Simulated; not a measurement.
# Ca4B4Mg4, LDA: a self-consistent calculation at fixed positions

Program: an electronic-structure code (development build), plane waves with its own PAW datasets. The cell is a known structure type with other elements put in, at an estimated volume. It was generated, and needn't be a real material.

## Input

Lengths are in Å, energies in eV and positions fractional. Keys for the starting density, mixing and convergence are left out.

```yaml
crystal:
  lattice:
    - [6.943574, 0.0, 0.0]
    - [0.0, 4.115194, 0.0]
    - [0.0, 0.0, 7.737685]
  atoms:
    - { symbol: Ca, position: [0.01955, 0.25, 0.68067] }
    - { symbol: Ca, position: [0.48045, 0.75, 0.18067] }
    - { symbol: Ca, position: [0.51955, 0.25, 0.81933] }
    - { symbol: Ca, position: [0.98045, 0.75, 0.31933] }
    - { symbol: B, position: [0.27059, 0.25, 0.3856] }
    - { symbol: B, position: [0.22941, 0.75, 0.8856] }
    - { symbol: B, position: [0.77059, 0.25, 0.1144] }
    - { symbol: B, position: [0.72941, 0.75, 0.6144] }
    - { symbol: Mg, position: [0.14414, 0.25, 0.06382] }
    - { symbol: Mg, position: [0.35586, 0.75, 0.56382] }
    - { symbol: Mg, position: [0.64414, 0.25, 0.43618] }
    - { symbol: Mg, position: [0.85586, 0.75, 0.93618] }
kpoints:
  mp_grid: { grid: [3, 5, 3], shift: [0.0, 0.5, 0.5] }
magnetization:
  spin_polarized: false
scf:
  occupations: { method: fermi_dirac }
  lower_state_search: "off"
hamiltonian:
  pseudopotentials: { kind: paw }
  xc: lda
basis:
  ecutwfc: 420
```

## Result

- Free energy: -15292.8252 eV per cell, -1274.4021 eV per atom (its zero depends on the PAW datasets)
- Energy extrapolated to zero smearing: -15292.6674 eV per cell
- Valence electrons: 92
- k-points at the start of the run: 12
- Spin: not polarised

Electrons near each atom are the smooth valence density's integral over a sphere (radii in Å: Ca 1.40, B 1.15, Mg 1.40). The spheres may overlap, only waves up to 11 Å⁻¹ are summed, and the values aren't ionic charges.

| Atom | Electrons |
|---|---|
| Ca 1 | 8.55 |
| Ca 2 | 8.55 |
| Ca 3 | 8.55 |
| Ca 4 | 8.55 |
| B 5 | 2.38 |
| B 6 | 2.38 |
| B 7 | 2.38 |
| B 8 | 2.38 |
| Mg 9 | 9.09 |
| Mg 10 | 9.09 |
| Mg 11 | 9.09 |
| Mg 12 | 9.09 |

Long-wave Fourier components of the smooth valence density, as its integral over the cell times exp(-iG·r), in electrons:

| h k l | d, Å | Re | Im |
|---|---|---|---|
| 1 0 1 | 5.168 | 7.36 | 0.00 |
| 1 0 -1 | 5.168 | 7.36 | 0.00 |
| 0 0 2 | 3.869 | 5.53 | 0.00 |
| 0 1 1 | 3.633 | 6.63 | 0.00 |
| 0 1 -1 | 3.633 | -6.63 | 0.00 |
| 2 0 0 | 3.472 | 10.4 | 0.00 |
| 1 0 2 | 3.380 | -12.5 | 0.00 |
| 1 0 -2 | 3.380 | 12.5 | 0.00 |
| 1 1 1 | 3.219 | -15.4 | 0.00 |
| 1 1 -1 | 3.219 | -15.4 | 0.00 |
| 1 -1 1 | 3.219 | 15.4 | 0.00 |
| 1 -1 -1 | 3.219 | 15.4 | 0.00 |
| 2 0 1 | 3.168 | -4.77 | 0.00 |
| 2 0 -1 | 3.168 | 4.77 | 0.00 |

This state isn't known to be the ground state.
